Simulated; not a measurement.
# VAgRb2F6, r2SCAN: a self-consistent calculation at fixed positions

Program: an electronic-structure code (development build), plane waves with its own PAW datasets. The cell is a known structure type with other elements put in, at an estimated volume. It was generated, and needn't be a real material.

## Input

Lengths are in Å, energies in eV and positions fractional. Keys for the starting density, mixing and convergence are left out.

```yaml
crystal:
  lattice:
    - [0.0, 4.28705369, 4.28705369]
    - [4.28705369, 0.0, 4.28705369]
    - [4.28705369, 4.28705369, 0.0]
  atoms:
    - { symbol: V, position: [0.0, 0.0, 0.0], spin: 2.0 }
    - { symbol: Ag, position: [0.5, 0.5, 0.5] }
    - { symbol: Rb, position: [0.25, 0.25, 0.25] }
    - { symbol: Rb, position: [0.75, 0.75, 0.75] }
    - { symbol: F, position: [0.771748404, 0.228251596, 0.228251596] }
    - { symbol: F, position: [0.228251596, 0.771748404, 0.771748404] }
    - { symbol: F, position: [0.228251596, 0.771748404, 0.228251596] }
    - { symbol: F, position: [0.771748404, 0.228251596, 0.771748404] }
    - { symbol: F, position: [0.228251596, 0.228251596, 0.771748404] }
    - { symbol: F, position: [0.771748404, 0.771748404, 0.228251596] }
kpoints:
  mp_grid: { grid: [4, 4, 4], shift: [0.0, 0.0, 0.0] }
magnetization:
  spin_polarized: true
scf:
  occupations: { method: fermi_dirac, width: 0.0178 }
hamiltonian:
  pseudopotentials: { kind: paw }
  xc: r2scan
basis:
  ecutwfc: 500
```

## Result

- Free energy: -21946.3485 eV per cell, -2194.6348 eV per atom (its zero depends on the PAW datasets)
- Energy extrapolated to zero smearing: -21946.3485 eV per cell
- Valence electrons: 92
- k-points at the start of the run: 36 (the crystal's symmetry wasn't imposed)
- Spin: collinear
- Total spin moment of the cell: about 2.0 μB

Electrons near each atom are the smooth valence density's integral over a sphere (radii in Å: V 1.40, Ag 1.40, Rb 1.40, F 0.96). The spheres may overlap, only waves up to 11 Å⁻¹ are summed, and the values aren't ionic charges. The spin moments are the program's own, from other spheres that don't overlap.

| Atom | Electrons | Spin moment, μB |
|---|---|---|
| V 1 | 12.80 | 1.55 |
| Ag 2 | 17.93 | -0.01 |
| Rb 3 | 7.46 | 0.00 |
| Rb 4 | 7.46 | 0.00 |
| F 5 | 6.75 | 0.01 |
| F 6 | 6.75 | 0.01 |
| F 7 | 6.75 | 0.01 |
| F 8 | 6.75 | 0.01 |
| F 9 | 6.75 | 0.01 |
| F 10 | 6.75 | 0.01 |

Long-wave Fourier components of the smooth valence density, as its integral over the cell times exp(-iG·r), in electrons:

| h k l | d, Å | Re | Im |
|---|---|---|---|
| 0 0 1 | 4.950 | -0.28 | 0.00 |
| 0 1 0 | 4.950 | -0.26 | 0.00 |
| 1 0 0 | 4.950 | -0.28 | 0.00 |
| 1 1 1 | 4.950 | -0.28 | 0.00 |
| 0 1 1 | 4.287 | 26.6 | 0.00 |
| 1 0 1 | 4.287 | 26.6 | 0.00 |
| 1 1 0 | 4.287 | 26.6 | 0.00 |
| 0 1 -1 | 3.031 | 19.3 | 0.00 |
| 1 0 -1 | 3.031 | 19.2 | 0.00 |
| 1 1 2 | 3.031 | 19.2 | 0.00 |
| 1 2 1 | 3.031 | 19.3 | 0.00 |
| 1 -1 0 | 3.031 | 19.3 | 0.00 |
| 2 1 1 | 3.031 | 19.2 | 0.00 |
| 0 1 2 | 2.585 | -5.31 | 0.00 |

This state isn't known to be the ground state.
